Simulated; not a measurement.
# AgS3, r2SCAN: a self-consistent calculation at fixed positions

Program: an electronic-structure code (development build), plane waves with its own PAW datasets. The system is an isolated atom, molecule or cluster in a periodic box.

## Input

Lengths are in Å, energies in eV and positions fractional. Keys for the starting density, mixing and convergence are left out.

```yaml
crystal:
  lattice:
    - [13.371669, 0.0, 0.0]
    - [0.0, 10.094681, 0.0]
    - [0.0, 0.0, 12.472153]
  atoms:
    - { symbol: Ag, position: [0.482558753, 0.493697865, 0.526289801], spin: -3.92 }
    - { symbol: S, position: [0.644161157, 0.538507519, 0.585090189] }
    - { symbol: S, position: [0.355838843, 0.483578292, 0.647762852] }
    - { symbol: S, position: [0.461550635, 0.461492481, 0.352237148] }
kpoints:
  mp_grid: { grid: [1, 1, 1], shift: [0.0, 0.0, 0.0] }
magnetization:
  spin_polarized: true
scf:
  occupations: { method: fermi_dirac }
  lower_state_search: "off"
hamiltonian:
  pseudopotentials: { kind: paw }
  xc: r2scan
basis:
  ecutwfc: 500
```

## Result

- Free energy: -10315.2858 eV per cell, -2578.8214 eV per atom (its zero depends on the PAW datasets)
- Valence electrons: 37
- Spin: collinear
- Total spin moment of the cell: about -5.0 μB

Electrons near each atom are the smooth valence density's integral over a sphere (radii in Å: Ag 1.40, S 1.32). The spheres may overlap, only waves up to 11 Å⁻¹ are summed, and the values aren't ionic charges. The spin moments are the program's own, from other spheres that don't overlap.

| Atom | Electrons | Spin moment, μB |
|---|---|---|
| Ag 1 | 18.33 | -0.47 |
| S 2 | 4.94 | -0.94 |
| S 3 | 4.98 | -0.89 |
| S 4 | 5.03 | -0.83 |

Long-wave Fourier components of the smooth valence density, as its integral over the cell times exp(-iG·r), in electrons:

| h k l | d, Å | Re | Im |
|---|---|---|---|
| 1 0 0 | 13.372 | -31.0 | -3.40 |
| 0 0 1 | 12.472 | -29.9 | 5.94 |
| 0 1 0 | 10.095 | -34.5 | -1.30 |
| 1 0 1 | 9.121 | 26.2 | -1.50 |
| 1 0 -1 | 9.121 | 25.2 | 4.68 |
| 1 1 0 | 8.057 | 27.3 | 4.78 |
| 1 -1 0 | 8.057 | 30.9 | 1.79 |
| 0 1 1 | 7.847 | 26.9 | -4.94 |
| 0 1 -1 | 7.847 | 29.2 | 6.30 |
| 1 1 1 | 6.768 | -22.5 | -0.11 |
| 1 1 -1 | 6.768 | -23.3 | -4.96 |
| 1 -1 1 | 6.768 | -27.1 | 2.93 |
| 1 -1 -1 | 6.768 | -24.0 | -4.30 |
| 2 0 0 | 6.686 | 18.9 | 6.10 |

This state isn't known to be the ground state.
